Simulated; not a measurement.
# Ir2LiO6Ag3, revPBE: a self-consistent calculation at fixed positions

Program: an electronic-structure code (development build), plane waves with its own PAW datasets. The cell is strained, with displaced atoms. It was generated, and needn't be a real material.

## Input

Lengths are in Å, energies in eV and positions fractional. Keys for the starting density, mixing and convergence are left out.

```yaml
crystal:
  lattice:
    - [2.591654, 4.464097, -0.031315]
    - [2.714223, -4.534914, 0.033558]
    - [1.803437, 0.020199, -6.454503]
  atoms:
    - { symbol: Ir, position: [0.325982, 0.676473, 0.957791] }
    - { symbol: Ir, position: [0.681219, 0.306074, 0.999945] }
    - { symbol: Li, position: [0.010978, 0.001445, 0.969969] }
    - { symbol: O, position: [0.385853, 0.385608, 0.826051] }
    - { symbol: O, position: [0.56112, 0.575968, 0.173815] }
    - { symbol: O, position: [0.730891, 0.052143, 0.82292] }
    - { symbol: O, position: [0.920474, 0.276814, 0.169407] }
    - { symbol: O, position: [0.241191, 0.919602, 0.196555] }
    - { symbol: O, position: [0.047913, 0.701943, 0.822824] }
    - { symbol: Ag, position: [0.835583, 0.17012, 0.532351] }
    - { symbol: Ag, position: [0.196446, 0.854419, 0.488022] }
    - { symbol: Ag, position: [0.523149, 0.539429, 0.499675] }
kpoints:
  mp_grid: { grid: [4, 4, 3], shift: [0.0, 0.0, 0.0] }
magnetization:
  spin_polarized: false
scf:
  occupations: { method: tetrahedron }
  lower_state_search: "off"
hamiltonian:
  pseudopotentials: { kind: paw }
  xc: revpbe
basis:
  ecutwfc: 420
```

## Result

- Free energy: -50285.7568 eV per cell, -4190.4797 eV per atom (its zero depends on the PAW datasets)
- Valence electrons: 130
- k-points at the start of the run: 26
- Spin: not polarised

Electrons near each atom are the smooth valence density's integral over a sphere (radii in Å: Ir 1.40, Li 1.40, O 0.95, Ag 1.40). The spheres may overlap, only waves up to 11 Å⁻¹ are summed, and the values aren't ionic charges.

| Atom | Electrons |
|---|---|
| Ir 1 | 16.30 |
| Ir 2 | 16.31 |
| Li 3 | 3.45 |
| O 4 | 5.66 |
| O 5 | 5.56 |
| O 6 | 5.79 |
| O 7 | 5.67 |
| O 8 | 5.60 |
| O 9 | 5.76 |
| Ag 10 | 18.24 |
| Ag 11 | 18.27 |
| Ag 12 | 18.06 |

Long-wave Fourier components of the smooth valence density, as its integral over the cell times exp(-iG·r), in electrons:

| h k l | d, Å | Re | Im |
|---|---|---|---|
| 0 0 1 | 6.455 | -4.64 | 6.25 |
| 0 1 0 | 4.500 | -7.63 | 1.61 |
| 1 -1 0 | 4.498 | -15.6 | 3.42 |
| 1 0 0 | 4.387 | -10.9 | 0.41 |
| 0 1 1 | 4.168 | -9.66 | -4.44 |
| 1 0 1 | 4.111 | -7.87 | 0.77 |
| 1 -1 1 | 3.715 | -18.5 | -2.14 |
| 1 -1 -1 | 3.666 | -5.26 | 1.90 |
| 0 1 -1 | 3.348 | -9.87 | -3.74 |
| 1 0 -1 | 3.283 | -3.00 | -0.40 |
| 0 0 2 | 3.227 | 42.8 | 3.24 |
| 0 1 2 | 2.965 | -15.3 | -1.21 |
| 1 0 2 | 2.957 | 1.92 | -0.92 |
| 1 -1 2 | 2.640 | -6.16 | 0.81 |

This state isn't known to be the ground state.
